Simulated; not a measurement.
# Pd, r2SCAN: a self-consistent calculation at fixed positions

Program: an electronic-structure code (development build), plane waves with its own PAW datasets. The cell is a known structure type with other elements put in, then strained and with its atoms displaced. It was generated, and needn't be a real material.

## Input

Lengths are in Å, energies in eV and positions fractional. Keys for the starting density, mixing and convergence are left out.

```yaml
crystal:
  lattice:
    - [0.009692, 1.951804, 1.928773]
    - [1.942552, 0.009627, 1.928839]
    - [1.942703, 1.95202, 0.009476]
  atoms:
    - { symbol: Pd, position: [0.995199, 0.059772, 0.007028] }
kpoints:
  mp_grid: { grid: [8, 8, 8], shift: [0.5, 0.5, 0.0] }
magnetization:
  spin_polarized: false
scf:
  occupations: { method: fermi_dirac }
  lower_state_search: "off"
hamiltonian:
  pseudopotentials: { kind: paw }
  xc: r2scan
basis:
  ecutwfc: 500
```

## Result

- Free energy: -6985.7709 eV per cell, -6985.7709 eV per atom (its zero depends on the PAW datasets)
- Energy extrapolated to zero smearing: -6985.7418 eV per cell
- Valence electrons: 18
- k-points at the start of the run: 256
- Spin: not polarised

Electrons near each atom are the smooth valence density's integral over a sphere (radii in Å: Pd 1.40). The spheres may overlap, only waves up to 11 Å⁻¹ are summed, and the values aren't ionic charges.

| Atom | Electrons |
|---|---|
| Pd 1 | 17.41 |

Long-wave Fourier components of the smooth valence density, as its integral over the cell times exp(-iG·r), in electrons:

| h k l | d, Å | Re | Im |
|---|---|---|---|
| 1 1 1 | 2.247 | 8.04 | -3.30 |
| 0 0 1 | 2.232 | 8.61 | -0.38 |
| 0 1 0 | 2.232 | 8.02 | -3.16 |
| 1 0 0 | 2.232 | 8.62 | 0.26 |
| 1 0 1 | 1.947 | 7.11 | -0.10 |
| 0 1 1 | 1.938 | 6.45 | -2.88 |
| 1 1 0 | 1.924 | 6.57 | -2.36 |
| 1 1 2 | 1.377 | 3.02 | -1.40 |
| 2 1 1 | 1.372 | 3.09 | -1.16 |
| 1 -1 0 | 1.370 | 3.01 | 1.30 |
| 1 2 1 | 1.369 | 2.36 | -2.27 |
| 0 1 -1 | 1.365 | 3.07 | -1.06 |
| 1 0 -1 | 1.362 | 3.21 | 0.24 |
| 2 1 2 | 1.176 | 1.72 | -0.73 |

This state isn't known to be the ground state.
